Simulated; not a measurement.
# EuBTe4Si, PBE: a self-consistent calculation at fixed positions

Program: an electronic-structure code (development build), plane waves with its own PAW datasets. The cell is a known structure type with other elements put in, at an estimated volume. It was generated, and needn't be a real material.

## Input

Lengths are in Å, energies in eV and positions fractional. Keys for the starting density, mixing and convergence are left out.

```yaml
crystal:
  lattice:
    - [0.0, 6.302466, 0.0]
    - [6.302466, 0.0, 0.0]
    - [3.151233, 3.151233, -4.877676]
  atoms:
    - { symbol: Eu, position: [0.5, 0.5, 0.0] }
    - { symbol: B, position: [0.75, 0.25, 0.5] }
    - { symbol: Te, position: [0.283, 0.3984, 0.743] }
    - { symbol: Te, position: [0.6016, 0.026, 0.257] }
    - { symbol: Te, position: [0.974, 0.8586, 0.743] }
    - { symbol: Te, position: [0.1414, 0.717, 0.257] }
    - { symbol: Si, position: [0.0, 0.0, 0.0] }
kpoints:
  mp_grid: { grid: [4, 4, 4], shift: [0.0, 0.0, 0.0] }
magnetization:
  spin_polarized: false
scf:
  occupations: { method: fermi_dirac }
  lower_state_search: "off"
hamiltonian:
  pseudopotentials: { kind: paw }
  xc: pbe
basis:
  ecutwfc: 420
```

## Result

- Free energy: -37468.1663 eV per cell, -5352.5952 eV per atom (its zero depends on the PAW datasets)
- Energy extrapolated to zero smearing: -37467.7016 eV per cell
- Valence electrons: 88
- k-points at the start of the run: 14
- Spin: not polarised

Electrons near each atom are the smooth valence density's integral over a sphere (radii in Å: Eu 1.40, B 1.15, Te 1.40, Si 1.40). The spheres may overlap, only waves up to 11 Å⁻¹ are summed, and the values aren't ionic charges.

| Atom | Electrons |
|---|---|
| Eu 1 | 14.85 |
| B 2 | 1.97 |
| Te 3 | 14.29 |
| Te 4 | 14.29 |
| Te 5 | 14.29 |
| Te 6 | 14.29 |
| Si 7 | 4.11 |

Long-wave Fourier components of the smooth valence density, as its integral over the cell times exp(-iG·r), in electrons:

| h k l | d, Å | Re | Im |
|---|---|---|---|
| 0 1 0 | 5.294 | -2.97 | 10.8 |
| 0 1 1 | 5.294 | -2.97 | -10.8 |
| 1 0 0 | 5.294 | -2.97 | -10.8 |
| 1 0 1 | 5.294 | -2.97 | 10.8 |
| 0 0 1 | 4.878 | 11.3 | 0.00 |
| 1 1 1 | 4.457 | 9.26 | 0.00 |
| 1 -1 0 | 4.457 | 9.26 | 0.00 |
| 1 1 0 | 3.290 | 13.3 | 33.3 |
| 1 1 2 | 3.290 | 13.3 | -33.3 |
| 1 -1 1 | 3.290 | 13.3 | 33.3 |
| 1 -1 -1 | 3.290 | 13.3 | -33.3 |
| 0 2 1 | 3.151 | -13.6 | 0.00 |
| 2 0 1 | 3.151 | -13.6 | 0.00 |
| 0 1 2 | 2.890 | -14.5 | -9.38 |

This state isn't known to be the ground state.
